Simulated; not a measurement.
# Cr2K2S4, revPBE: a self-consistent calculation at fixed positions

Program: an electronic-structure code (development build), plane waves with its own PAW datasets. The cell is a known structure type with other elements put in, at an estimated volume. It was generated, and needn't be a real material.

## Input

Lengths are in Å, energies in eV and positions fractional. Keys for the starting density, mixing and convergence are left out.

```yaml
crystal:
  lattice:
    - [3.56209322, 5.67714887, 0.0]
    - [3.56209322, -5.67714887, 0.0]
    - [2.16036842, 0.0, -5.01631699]
  atoms:
    - { symbol: Cr, position: [0.999, 0.001, 0.75], spin: 3, spin_axis: [1.0, 0.0, 0.0] }
    - { symbol: Cr, position: [0.001, 0.999, 0.25], spin: 3, spin_axis: [-0.5, 0.86602, 0.0] }
    - { symbol: K, position: [0.35, 0.65, 0.75] }
    - { symbol: K, position: [0.65, 0.35, 0.25] }
    - { symbol: S, position: [0.313, 0.083, 0.878] }
    - { symbol: S, position: [0.917, 0.687, 0.622] }
    - { symbol: S, position: [0.687, 0.917, 0.122] }
    - { symbol: S, position: [0.083, 0.313, 0.378] }
kpoints:
  mp_grid: { grid: [3, 3, 4], shift: [0.5, 0.5, 0.0] }
magnetization:
  noncollinear: true
  spin_orbit: false
scf:
  occupations: { method: cold, width: 0.0146 }
hamiltonian:
  pseudopotentials: { kind: paw }
  xc: revpbe
basis:
  ecutwfc: 420
```

## Result

- Free energy: -13468.8067 eV per cell, -1683.6008 eV per atom (its zero depends on the PAW datasets)
- Energy extrapolated to zero smearing: -13468.8067 eV per cell
- Valence electrons: 70
- k-points at the start of the run: 14
- Spin: spinor wavefunctions
- Total spin moment of the cell: about (0.0, 0.0, 0.0) μB

Electrons near each atom are the smooth valence density's integral over a sphere (radii in Å: Cr 1.40, K 1.40, S 1.32). The spheres may overlap, only waves up to 11 Å⁻¹ are summed, and the values aren't ionic charges. The spin moments are the program's own, under a smooth weight round each atom that overlaps its neighbours', so an atom can show some of a neighbour's spin and they needn't add up to the total.

| Atom | Electrons | Spin moment (x, y, z), μB |
|---|---|---|
| Cr 1 | 13.62 | 1.41, -0.81, 0.00 |
| Cr 2 | 13.62 | -1.41, 0.81, 0.00 |
| K 3 | 7.82 | 0.00, 0.00, 0.00 |
| K 4 | 7.82 | 0.00, 0.00, 0.00 |
| S 5 | 5.38 | -0.01, 0.00, 0.00 |
| S 6 | 5.38 | -0.01, 0.00, 0.00 |
| S 7 | 5.38 | 0.01, 0.00, 0.00 |
| S 8 | 5.38 | 0.01, 0.00, 0.00 |

Long-wave Fourier components of the smooth valence density, as its integral over the cell times exp(-iG·r), in electrons:

| h k l | d, Å | Re | Im |
|---|---|---|---|
| 1 -1 0 | 5.677 | 22.5 | 0.00 |
| 1 0 0 | 5.669 | 20.6 | 0.00 |
| 0 1 0 | 5.669 | 20.6 | 0.00 |
| 0 1 1 | 4.625 | -5.42 | 0.00 |
| 1 0 1 | 4.625 | 5.42 | 0.00 |
| 1 -1 1 | 3.759 | -1.64 | 0.00 |
| 1 -1 -1 | 3.759 | 1.64 | 0.00 |
| 2 -1 0 | 3.276 | 27.8 | 0.00 |
| 1 -2 0 | 3.276 | 27.8 | 0.00 |
| 1 1 0 | 3.272 | 21.0 | 0.00 |
| 0 1 -1 | 3.245 | 15.8 | 0.00 |
| 1 0 -1 | 3.245 | -15.8 | 0.00 |
| 1 -2 -1 | 3.032 | 1.22 | 0.00 |
| 2 -1 1 | 3.032 | -1.22 | 0.00 |

This state isn't known to be the ground state.
